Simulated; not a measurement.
# In3Co5, PBEsol: a self-consistent calculation at fixed positions

Program: an electronic-structure code (development build), plane waves with its own PAW datasets. The cell is a known structure type with other elements put in, at an estimated volume. It was generated, and needn't be a real material.

## Input

Lengths are in Å, energies in eV and positions fractional. Keys for the starting density, mixing and convergence are left out.

```yaml
crystal:
  lattice:
    - [4.086253, 3.646696, 0.0]
    - [4.086253, -3.646696, 0.0]
    - [0.0, 0.0, -4.091679]
  atoms:
    - { symbol: In, position: [0.264, 0.264, 0.5] }
    - { symbol: In, position: [0.736, 0.736, 0.5] }
    - { symbol: In, position: [0.0, 0.0, 0.0] }
    - { symbol: Co, position: [0.242, 0.758, 0.5] }
    - { symbol: Co, position: [0.758, 0.242, 0.5] }
    - { symbol: Co, position: [0.5, 0.5, 0.0] }
    - { symbol: Co, position: [0.5, 0.0, 0.0] }
    - { symbol: Co, position: [0.0, 0.5, 0.0] }
kpoints:
  mp_grid: { grid: [4, 4, 5], shift: [0.0, 0.0, 0.5] }
magnetization:
  spin_polarized: false
scf:
  occupations: { method: fermi_dirac }
  lower_state_search: "off"
hamiltonian:
  pseudopotentials: { kind: paw }
  xc: pbesol
basis:
  ecutwfc: 420
```

## Result

- Free energy: -42038.4012 eV per cell, -5254.8001 eV per atom (its zero depends on the PAW datasets)
- Energy extrapolated to zero smearing: -42038.1269 eV per cell
- Valence electrons: 124
- k-points at the start of the run: 21
- Spin: not polarised

Electrons near each atom are the smooth valence density's integral over a sphere (radii in Å: In 1.40, Co 1.39). The spheres may overlap, only waves up to 11 Å⁻¹ are summed, and the values aren't ionic charges.

| Atom | Electrons |
|---|---|
| In 1 | 11.67 |
| In 2 | 11.67 |
| In 3 | 11.74 |
| Co 4 | 16.44 |
| Co 5 | 16.44 |
| Co 6 | 16.40 |
| Co 7 | 16.43 |
| Co 8 | 16.43 |

Long-wave Fourier components of the smooth valence density, as its integral over the cell times exp(-iG·r), in electrons:

| h k l | d, Å | Re | Im |
|---|---|---|---|
| 0 1 0 | 5.442 | -4.99 | 0.00 |
| 1 0 0 | 5.442 | -4.99 | 0.00 |
| 0 0 1 | 4.092 | 4.88 | 0.00 |
| 1 1 0 | 4.086 | 5.18 | 0.00 |
| 1 -1 0 | 3.647 | -14.8 | 0.00 |
| 0 1 1 | 3.270 | -4.90 | 0.00 |
| 0 1 -1 | 3.270 | -4.90 | 0.00 |
| 1 0 1 | 3.270 | -4.90 | 0.00 |
| 1 0 -1 | 3.270 | -4.90 | 0.00 |
| 1 1 1 | 2.891 | -15.4 | 0.00 |
| 1 1 -1 | 2.891 | -15.4 | 0.00 |
| 1 -1 1 | 2.722 | 4.90 | 0.00 |
| 1 -1 -1 | 2.722 | 4.90 | 0.00 |
| 0 2 0 | 2.721 | 5.34 | 0.00 |

This state isn't known to be the ground state.
